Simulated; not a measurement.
# K4ZnAs2, r2SCAN: a self-consistent calculation at fixed positions

Program: an electronic-structure code (development build), plane waves with its own PAW datasets. The cell is strained, with displaced atoms. It was generated, and needn't be a real material.

## Input

Lengths are in Å, energies in eV and positions fractional. Keys for the starting density, mixing and convergence are left out.

```yaml
crystal:
  lattice:
    - [5.736986, -0.006947, 0.011631]
    - [2.862077, 5.017678, -0.000431]
    - [2.884463, 1.659019, 8.982412]
  atoms:
    - { symbol: K, position: [0.792379, 0.78415, 0.654907] }
    - { symbol: K, position: [0.257727, 0.195711, 0.376708] }
    - { symbol: K, position: [0.598786, 0.598941, 0.171535] }
    - { symbol: K, position: [0.360718, 0.38617, 0.832742] }
    - { symbol: Zn, position: [0.032219, 0.977063, 0.002778] }
    - { symbol: As, position: [0.911331, 0.93038, 0.26221] }
    - { symbol: As, position: [0.076041, 0.08736, 0.77101] }
kpoints:
  mp_grid: { grid: [4, 4, 2], shift: [0.0, 0.5, 0.0] }
magnetization:
  spin_polarized: false
scf:
  occupations: { method: fermi_dirac }
  lower_state_search: "off"
hamiltonian:
  pseudopotentials: { kind: paw }
  xc: r2scan
basis:
  ecutwfc: 500
```

## Result

- Free energy: -19228.3559 eV per cell, -2746.9080 eV per atom (its zero depends on the PAW datasets)
- Energy extrapolated to zero smearing: -19228.3554 eV per cell
- Valence electrons: 78
- k-points at the start of the run: 16
- Spin: not polarised

Electrons near each atom are the smooth valence density's integral over a sphere (radii in Å: K 1.40, Zn 1.40, As 1.40). The spheres may overlap, only waves up to 11 Å⁻¹ are summed, and the values aren't ionic charges.

| Atom | Electrons |
|---|---|
| K 1 | 7.82 |
| K 2 | 7.83 |
| K 3 | 7.83 |
| K 4 | 7.84 |
| Zn 5 | 11.58 |
| As 6 | 14.04 |
| As 7 | 14.27 |

Long-wave Fourier components of the smooth valence density, as its integral over the cell times exp(-iG·r), in electrons:

| h k l | d, Å | Re | Im |
|---|---|---|---|
| 0 0 1 | 8.979 | 9.72 | 0.59 |
| 0 1 0 | 4.938 | 26.1 | -0.06 |
| 1 0 0 | 4.899 | 24.2 | -2.70 |
| 1 1 1 | 4.895 | 25.9 | -5.99 |
| 0 1 1 | 4.701 | 12.5 | -0.22 |
| 1 0 1 | 4.684 | 15.4 | 0.15 |
| 1 1 0 | 4.664 | 13.3 | 0.68 |
| 0 0 2 | 4.489 | -24.1 | 5.57 |
| 0 1 -1 | 4.030 | -5.87 | 1.41 |
| 1 1 2 | 4.006 | -6.71 | -1.88 |
| 1 0 -1 | 3.998 | -4.87 | -5.52 |
| 0 1 2 | 3.668 | 12.0 | 4.88 |
| 1 0 2 | 3.668 | 12.0 | -1.72 |
| 1 1 -1 | 3.651 | 11.6 | 0.03 |

This state isn't known to be the ground state.
